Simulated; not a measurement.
# Pd6Cu4Hg2, a composed functional: a self-consistent calculation at fixed positions

Program: an electronic-structure code (development build), plane waves with its own PAW datasets. The cell is disordered. It was generated, and needn't be a real material.

## Input

Lengths are in Å, energies in eV and positions fractional. Keys for the starting density, mixing and convergence are left out.

```yaml
crystal:
  lattice:
    - [4.576389, -0.709498, 0.502182]
    - [0.903841, 6.060086, 0.266292]
    - [-0.100608, 0.375652, 6.631232]
  atoms:
    - { symbol: Pd, position: [0.686155, 0.279791, 0.571254] }
    - { symbol: Pd, position: [0.36726, 0.604881, 0.053669] }
    - { symbol: Pd, position: [0.881564, 0.592818, 0.321947] }
    - { symbol: Pd, position: [0.610612, 0.777812, 0.657143] }
    - { symbol: Cu, position: [0.466247, 0.064193, 0.889864] }
    - { symbol: Cu, position: [0.364328, 0.577796, 0.428674] }
    - { symbol: Cu, position: [0.880751, 0.67549, 0.954184] }
    - { symbol: Cu, position: [0.004108, 0.012171, 0.750182] }
    - { symbol: Hg, position: [0.727772, 0.300474, 0.091867] }
    - { symbol: Hg, position: [0.220072, 0.192801, 0.425612] }
    - { symbol: Pd, position: [0.04312, 0.973327, 0.159765] }
    - { symbol: Pd, position: [0.147357, 0.4002, 0.760876] }
kpoints:
  mp_grid: { grid: [4, 3, 3], shift: [0.0, 0.0, 0.5] }
magnetization:
  spin_polarized: false
scf:
  occupations: { method: fermi_dirac }
  lower_state_search: "off"
hamiltonian:
  pseudopotentials: { kind: paw }
  xc: { exchange: rpw86, correlation: pbe }
basis:
  ecutwfc: 420
```

## Result

- Free energy: -96505.3993 eV per cell, -8042.1166 eV per atom (its zero depends on the PAW datasets)
- Energy extrapolated to zero smearing: -96505.2997 eV per cell
- Valence electrons: 224
- k-points at the start of the run: 19
- Spin: not polarised

Electrons near each atom are the smooth valence density's integral over a sphere (radii in Å: Pd 1.40, Cu 1.40, Hg 1.40). The spheres may overlap, only waves up to 11 Å⁻¹ are summed, and the values aren't ionic charges.

| Atom | Electrons |
|---|---|
| Pd 1 | 17.55 |
| Pd 2 | 17.45 |
| Pd 3 | 17.58 |
| Pd 4 | 17.30 |
| Cu 5 | 18.73 |
| Cu 6 | 19.00 |
| Cu 7 | 19.07 |
| Cu 8 | 18.85 |
| Hg 9 | 18.91 |
| Hg 10 | 18.91 |
| Pd 11 | 17.45 |
| Pd 12 | 17.43 |

Long-wave Fourier components of the smooth valence density, as its integral over the cell times exp(-iG·r), in electrons:

| h k l | d, Å | Re | Im |
|---|---|---|---|
| 0 0 1 | 6.588 | 8.25 | 11.9 |
| 0 1 0 | 6.104 | -12.5 | -5.42 |
| 0 1 1 | 4.712 | 16.0 | 36.5 |
| 1 0 0 | 4.641 | 9.33 | 1.37 |
| 0 1 -1 | 4.274 | 6.38 | -9.12 |
| 1 0 1 | 3.955 | 5.45 | 5.09 |
| 1 -1 0 | 3.711 | 17.4 | -4.67 |
| 1 1 0 | 3.678 | 5.35 | -0.62 |
| 1 0 -1 | 3.652 | 13.7 | 17.1 |
| 1 1 1 | 3.399 | -3.35 | -13.8 |
| 0 0 2 | 3.294 | 10.4 | 4.69 |
| 1 -1 1 | 3.245 | -34.4 | -20.6 |
| 1 -1 -1 | 3.222 | 2.24 | -22.4 |
| 1 1 -1 | 3.052 | 3.51 | 34.0 |

This state isn't known to be the ground state.
